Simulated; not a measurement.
# PtSc, BLYP: a self-consistent calculation at fixed positions

Program: an electronic-structure code (development build), plane waves with its own PAW datasets. The cell matches entry 1523662 of the Crystallography Open Database, at 0.965 times its volume per atom.

## Input

Lengths are in Å, energies in eV and positions fractional. Keys for the starting density, mixing and convergence are left out.

```yaml
crystal:
  lattice:
    - [3.22977193, 0.0, 0.0]
    - [0.0, 3.22977193, 0.0]
    - [0.0, 0.0, 3.22977193]
  atoms:
    - { symbol: Pt, position: [0.0, 0.0, 0.0] }
    - { symbol: Sc, position: [0.5, 0.5, 0.5] }
kpoints:
  mp_grid: { grid: [6, 6, 6], shift: [0.0, 0.0, 0.0] }
magnetization:
  spin_polarized: false
scf:
  occupations: { method: methfessel_paxton, width: 0.0838 }
  lower_state_search: "off"
hamiltonian:
  pseudopotentials: { kind: paw }
  xc: blyp
basis:
  ecutwfc: 420
```

## Result

- Free energy: -14693.4364 eV per cell, -7346.7182 eV per atom (its zero depends on the PAW datasets)
- Energy extrapolated to zero smearing: -14693.4362 eV per cell
- Valence electrons: 29
- k-points at the start of the run: 20
- Spin: not polarised

Electrons near each atom are the smooth valence density's integral over a sphere (radii in Å: Pt 1.40, Sc 1.40). The spheres may overlap, only waves up to 11 Å⁻¹ are summed, and the values aren't ionic charges.

| Atom | Electrons |
|---|---|
| Pt 1 | 17.14 |
| Sc 2 | 9.77 |

Long-wave Fourier components of the smooth valence density, as its integral over the cell times exp(-iG·r), in electrons:

| h k l | d, Å | Re | Im |
|---|---|---|---|
| 0 0 1 | 3.230 | 4.91 | 0.00 |
| 0 1 0 | 3.230 | 4.91 | 0.00 |
| 1 0 0 | 3.230 | 4.91 | 0.00 |
| 0 1 1 | 2.284 | 12.7 | 0.00 |
| 0 1 -1 | 2.284 | 12.7 | 0.00 |
| 1 0 1 | 2.284 | 12.7 | 0.00 |
| 1 0 -1 | 2.284 | 12.7 | 0.00 |
| 1 1 0 | 2.284 | 12.7 | 0.00 |
| 1 -1 0 | 2.284 | 12.7 | 0.00 |
| 1 1 1 | 1.865 | 1.80 | 0.00 |
| 1 1 -1 | 1.865 | 1.80 | 0.00 |
| 1 -1 1 | 1.865 | 1.80 | 0.00 |
| 1 -1 -1 | 1.865 | 1.80 | 0.00 |
| 0 0 2 | 1.615 | 6.83 | 0.00 |

This state isn't known to be the ground state.
